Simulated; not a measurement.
# CmAs, a composed functional: a self-consistent calculation at fixed positions

Program: an electronic-structure code (development build), plane waves with its own PAW datasets. The cell matches entry 1008976 of the Crystallography Open Database, at 0.976 times its volume per atom.

## Input

Lengths are in Å, energies in eV and positions fractional. Keys for the starting density, mixing and convergence are left out.

```yaml
crystal:
  lattice:
    - [0.0, 2.926229, 2.926229]
    - [2.926229, 0.0, 2.926229]
    - [2.926229, 2.926229, 0.0]
  atoms:
    - { symbol: Cm, position: [0.5, 0.5, 0.5] }
    - { symbol: As, position: [0.0, 0.0, 0.0] }
kpoints:
  mp_grid: { grid: [3, 3, 3], shift: [0, 0, 0] }
magnetization:
  spin_polarized: false
scf:
  occupations: { method: fermi_dirac }
hamiltonian:
  pseudopotentials: { kind: paw }
  xc:
    exchange: pbe
    correlation: pbe
    exx: { coeff: 0.288, omega: 0.153 }
basis:
  ecutwfc: 420
```

## Result

The hybrid ran on the mesh above. Its free energy and density were then corrected to a 5×5×5 mesh, by adding the change that a PBE run showed between the two meshes.

- Free energy: -21044.8655 eV per cell, -10522.4328 eV per atom (its zero depends on the PAW datasets)
- Valence electrons: 33
- Spin: not polarised

Electrons near each atom are the smooth valence density's integral over a sphere (radii in Å: Cm 1.40, As 1.40). The spheres may overlap, only waves up to 11 Å⁻¹ are summed, and the values aren't ionic charges.

| Atom | Electrons |
|---|---|
| Cm 1 | 15.50 |
| As 2 | 14.25 |

Long-wave Fourier components of the smooth valence density, as its integral over the cell times exp(-iG·r), in electrons:

| h k l | d, Å | Re | Im |
|---|---|---|---|
| 0 0 1 | 3.379 | 0.12 | 0.00 |
| 0 1 0 | 3.379 | 0.12 | 0.00 |
| 1 0 0 | 3.379 | 0.12 | 0.00 |
| 1 1 1 | 3.379 | 0.12 | 0.00 |
| 0 1 1 | 2.926 | 19.3 | 0.00 |
| 1 0 1 | 2.926 | 19.3 | 0.00 |
| 1 1 0 | 2.926 | 19.3 | 0.00 |
| 0 1 -1 | 2.069 | 13.2 | 0.00 |
| 1 0 -1 | 2.069 | 13.2 | 0.00 |
| 1 1 2 | 2.069 | 13.2 | 0.00 |
| 1 2 1 | 2.069 | 13.2 | 0.00 |
| 1 -1 0 | 2.069 | 13.2 | 0.00 |
| 2 1 1 | 2.069 | 13.2 | 0.00 |
| 1 1 -1 | 1.765 | 1.88 | 0.00 |

A later search on this cell and these settings reached a lower state, so the state above isn't the ground state.
